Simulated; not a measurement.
# Sb4Ce4Se4, a composed functional: a self-consistent calculation at fixed positions

Program: an electronic-structure code (development build), plane waves with its own PAW datasets. The cell is a known structure type with other elements put in, then strained and with its atoms displaced. It was generated, and needn't be a real material.

## Input

Lengths are in Å, energies in eV and positions fractional. Keys for the starting density, mixing and convergence are left out.

```yaml
crystal:
  lattice:
    - [18.608367, 0.008833, -0.234721]
    - [0.002019, 4.241405, -0.073352]
    - [-0.053822, -0.073588, 4.28669]
  atoms:
    - { symbol: Sb, position: [0.49925, 0.737788, 0.230158] }
    - { symbol: Sb, position: [0.00345, 0.249363, 0.743911] }
    - { symbol: Sb, position: [0.998552, 0.753637, 0.257245] }
    - { symbol: Sb, position: [0.501605, 0.236464, 0.777873] }
    - { symbol: Ce, position: [0.365106, 0.23892, 0.25496] }
    - { symbol: Ce, position: [0.135134, 0.741678, 0.766074] }
    - { symbol: Ce, position: [0.858032, 0.251189, 0.255696] }
    - { symbol: Ce, position: [0.637534, 0.727664, 0.749579] }
    - { symbol: Se, position: [0.186696, 0.258017, 0.271023] }
    - { symbol: Se, position: [0.313213, 0.752676, 0.783852] }
    - { symbol: Se, position: [0.686604, 0.25203, 0.243456] }
    - { symbol: Se, position: [0.812494, 0.740461, 0.735441] }
kpoints:
  mp_grid: { grid: [1, 4, 4], shift: [0.0, 0.5, 0.5] }
magnetization:
  spin_polarized: false
scf:
  occupations: { method: fermi_dirac, width: 0.1388 }
  lower_state_search: "off"
hamiltonian:
  pseudopotentials: { kind: paw }
  xc: { exchange: { rpw86: 0.31, pbe: 0.69 }, correlation: lda }
total_charge: -1
basis:
  ecutwfc: 420
```

## Result

- Free energy: -74946.5634 eV per cell, -6245.5470 eV per atom (its zero depends on the PAW datasets)
- Energy extrapolated to zero smearing: -74945.6838 eV per cell
- Valence electrons: 173
- k-points at the start of the run: 8
- Spin: not polarised

Electrons near each atom are the smooth valence density's integral over a sphere (radii in Å: Sb 1.40, Ce 1.40, Se 1.40). The spheres may overlap, only waves up to 11 Å⁻¹ are summed, and the values aren't ionic charges.

| Atom | Electrons |
|---|---|
| Sb 1 | 13.32 |
| Sb 2 | 13.29 |
| Sb 3 | 13.29 |
| Sb 4 | 13.32 |
| Ce 5 | 9.33 |
| Ce 6 | 9.34 |
| Ce 7 | 9.32 |
| Ce 8 | 9.34 |
| Se 9 | 15.12 |
| Se 10 | 15.13 |
| Se 11 | 15.15 |
| Se 12 | 15.15 |

Long-wave Fourier components of the smooth valence density, as its integral over the cell times exp(-iG·r), in electrons:

| h k l | d, Å | Re | Im |
|---|---|---|---|
| 1 0 0 | 18.604 | -0.34 | 0.36 |
| 2 0 0 | 9.302 | 6.59 | -0.75 |
| 3 0 0 | 6.201 | -0.34 | -1.85 |
| 4 0 0 | 4.651 | 16.7 | -1.61 |
| 0 0 1 | 4.284 | 3.03 | -0.33 |
| 0 1 0 | 4.239 | -1.94 | -0.05 |
| 1 0 -1 | 4.198 | -6.34 | -2.62 |
| 1 0 1 | 4.152 | -6.05 | -1.65 |
| 1 1 0 | 4.134 | -0.32 | -1.04 |
| 1 -1 0 | 4.133 | -0.34 | -1.63 |
| 2 0 -1 | 3.929 | 11.0 | 0.51 |
| 2 1 0 | 3.858 | -9.97 | 2.08 |
| 2 -1 0 | 3.857 | 12.9 | 1.55 |
| 2 0 1 | 3.854 | -7.15 | 1.14 |

This state isn't known to be the ground state.
